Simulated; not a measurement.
# Rh4PbMn2, PBE: a self-consistent calculation at fixed positions

Program: an electronic-structure code (development build), plane waves with its own PAW datasets. The cell is a crystal's, with a point defect. It was generated, and needn't be a real material.

## Input

Lengths are in Å, energies in eV and positions fractional. Keys for the starting density, mixing and convergence are left out.

```yaml
crystal:
  lattice:
    - [-3.177415, 6.298056, 3.126505]
    - [3.068534, -0.031375, 3.080374]
    - [3.084601, 3.126342, -0.047442]
  symmetry: { detect: false, time_reversal: true }
  atoms:
    - { symbol: Rh, position: [0.129415, 0.365479, 0.222027], spin: 1.0 }
    - { symbol: Rh, position: [0.627343, 0.869893, 0.246323], spin: 1.0 }
    - { symbol: Rh, position: [0.367972, 0.114635, 0.744691], spin: 1.0 }
    - { symbol: Rh, position: [0.874693, 0.619648, 0.753881], spin: 1.0 }
    - { symbol: Pb, position: [0.743329, 0.254149, 0.515958] }
    - { symbol: Mn, position: [0.013615, 0.002364, 0.980922], spin: 4.5 }
    - { symbol: Mn, position: [0.508199, 0.510768, 0.992355], spin: 4.5 }
kpoints:
  mp_grid: { grid: [3, 5, 5], shift: [0.0, 0.5, 0.0] }
magnetization:
  spin_polarized: true
  magnetic_field: -3.61
scf:
  occupations: { method: fermi_dirac }
  lower_state_search: standard
hamiltonian:
  pseudopotentials: { kind: paw }
  xc: pbe
basis:
  ecutwfc: 420
```

## Result

- Free energy: -45313.9388 eV per cell, -6473.4198 eV per atom (its zero depends on the PAW datasets)
- Energy extrapolated to zero smearing: -45313.8209 eV per cell
- Valence electrons: 112
- k-points at the start of the run: 38
- Spin: collinear
- Total spin moment of the cell: about -0.1 μB

Electrons near each atom are the smooth valence density's integral over a sphere (radii in Å: Rh 1.40, Pb 1.40, Mn 1.40). The spheres may overlap, only waves up to 11 Å⁻¹ are summed, and the values aren't ionic charges. The spin moments are the program's own, from other spheres that don't overlap.

| Atom | Electrons | Spin moment, μB |
|---|---|---|
| Rh 1 | 16.02 | 0.10 |
| Rh 2 | 16.32 | -0.10 |
| Rh 3 | 16.04 | -0.14 |
| Rh 4 | 16.28 | 0.02 |
| Pb 5 | 12.40 | 0.00 |
| Mn 6 | 14.30 | 3.52 |
| Mn 7 | 14.30 | -3.58 |

Long-wave Fourier components of the smooth valence density, as its integral over the cell times exp(-iG·r), in electrons:

| h k l | d, Å | Re | Im |
|---|---|---|---|
| 1 0 0 | 7.274 | -0.22 | 11.2 |
| 1 0 1 | 3.789 | 1.66 | -8.85 |
| 0 1 0 | 3.748 | 0.30 | -8.32 |
| 0 1 1 | 3.710 | -1.08 | 9.24 |
| 2 0 0 | 3.637 | 11.6 | -3.90 |
| 0 0 1 | 3.626 | 16.2 | 2.98 |
| 1 -1 0 | 3.601 | 14.9 | -1.26 |
| 1 1 1 | 3.553 | 12.7 | -0.01 |
| 2 0 1 | 3.145 | -15.2 | -3.66 |
| 1 1 0 | 3.115 | -15.2 | -4.37 |
| 1 -1 -1 | 3.103 | -15.0 | 3.27 |
| 1 0 -1 | 2.884 | 2.02 | -9.27 |
| 2 -1 0 | 2.876 | 0.63 | -9.02 |
| 2 1 1 | 2.844 | -2.61 | -6.76 |

This state isn't known to be the ground state.
